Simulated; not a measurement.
# Yb4N4, PBE: a self-consistent calculation at fixed positions

Program: an electronic-structure code (development build), plane waves with its own PAW datasets. The cell is disordered. It was generated, and needn't be a real material.

## Input

Lengths are in Å, energies in eV and positions fractional. Keys for the starting density, mixing and convergence are left out.

```yaml
crystal:
  lattice:
    - [4.725196, 0.293153, -1.015227]
    - [-0.01118, 4.573016, -0.546091]
    - [-0.309159, 0.23368, 5.380727]
  atoms:
    - { symbol: Yb, position: [0.292929, 0.17234, 0.551135] }
    - { symbol: Yb, position: [0.108723, 0.701714, 0.793335] }
    - { symbol: Yb, position: [0.744139, 0.922751, 0.320721] }
    - { symbol: Yb, position: [0.7181, 0.397921, 0.990259] }
    - { symbol: "N", position: [0.208427, 0.34446, 0.119608] }
    - { symbol: "N", position: [0.686131, 0.913865, 0.85958] }
    - { symbol: "N", position: [0.259816, 0.904024, 0.186128] }
    - { symbol: "N", position: [0.382138, 0.076038, 0.980565] }
kpoints:
  mp_grid: { grid: [4, 4, 4], shift: [0.5, 0.5, 0.0] }
magnetization:
  spin_polarized: false
scf:
  occupations: { method: fermi_dirac }
  lower_state_search: "off"
hamiltonian:
  pseudopotentials: { kind: paw }
  xc: pbe
basis:
  ecutwfc: 420
```

## Result

- Free energy: -56711.1774 eV per cell, -7088.8972 eV per atom (its zero depends on the PAW datasets)
- Energy extrapolated to zero smearing: -56711.0603 eV per cell
- Valence electrons: 116
- k-points at the start of the run: 32
- Spin: not polarised

Electrons near each atom are the smooth valence density's integral over a sphere (radii in Å: Yb 1.40, N 1.02). The spheres may overlap, only waves up to 11 Å⁻¹ are summed, and the values aren't ionic charges.

| Atom | Electrons |
|---|---|
| Yb 1 | 22.49 |
| Yb 2 | 22.54 |
| Yb 3 | 22.43 |
| Yb 4 | 22.46 |
| N 5 | 4.74 |
| N 6 | 4.81 |
| N 7 | 4.84 |
| N 8 | 5.01 |

Long-wave Fourier components of the smooth valence density, as its integral over the cell times exp(-iG·r), in electrons:

| h k l | d, Å | Re | Im |
|---|---|---|---|
| 0 0 1 | 5.197 | 9.77 | 5.93 |
| 1 0 0 | 4.662 | 1.56 | 0.48 |
| 0 1 0 | 4.583 | 13.5 | -2.03 |
| 1 0 -1 | 4.024 | -22.2 | 8.97 |
| 0 1 -1 | 3.536 | -20.9 | 19.6 |
| 1 1 0 | 3.381 | -14.3 | 15.4 |
| 0 1 1 | 3.346 | -29.6 | -12.2 |
| 1 1 -1 | 3.185 | 30.5 | -16.8 |
| 1 -1 0 | 3.166 | -2.32 | -20.8 |
| 1 0 1 | 3.096 | 23.6 | 27.4 |
| 1 -1 -1 | 2.885 | -47.8 | 2.62 |
| 0 0 2 | 2.599 | 4.87 | 11.0 |
| 1 1 1 | 2.578 | 21.0 | -2.03 |
| 1 0 -2 | 2.569 | 6.86 | -3.91 |

This state isn't known to be the ground state.
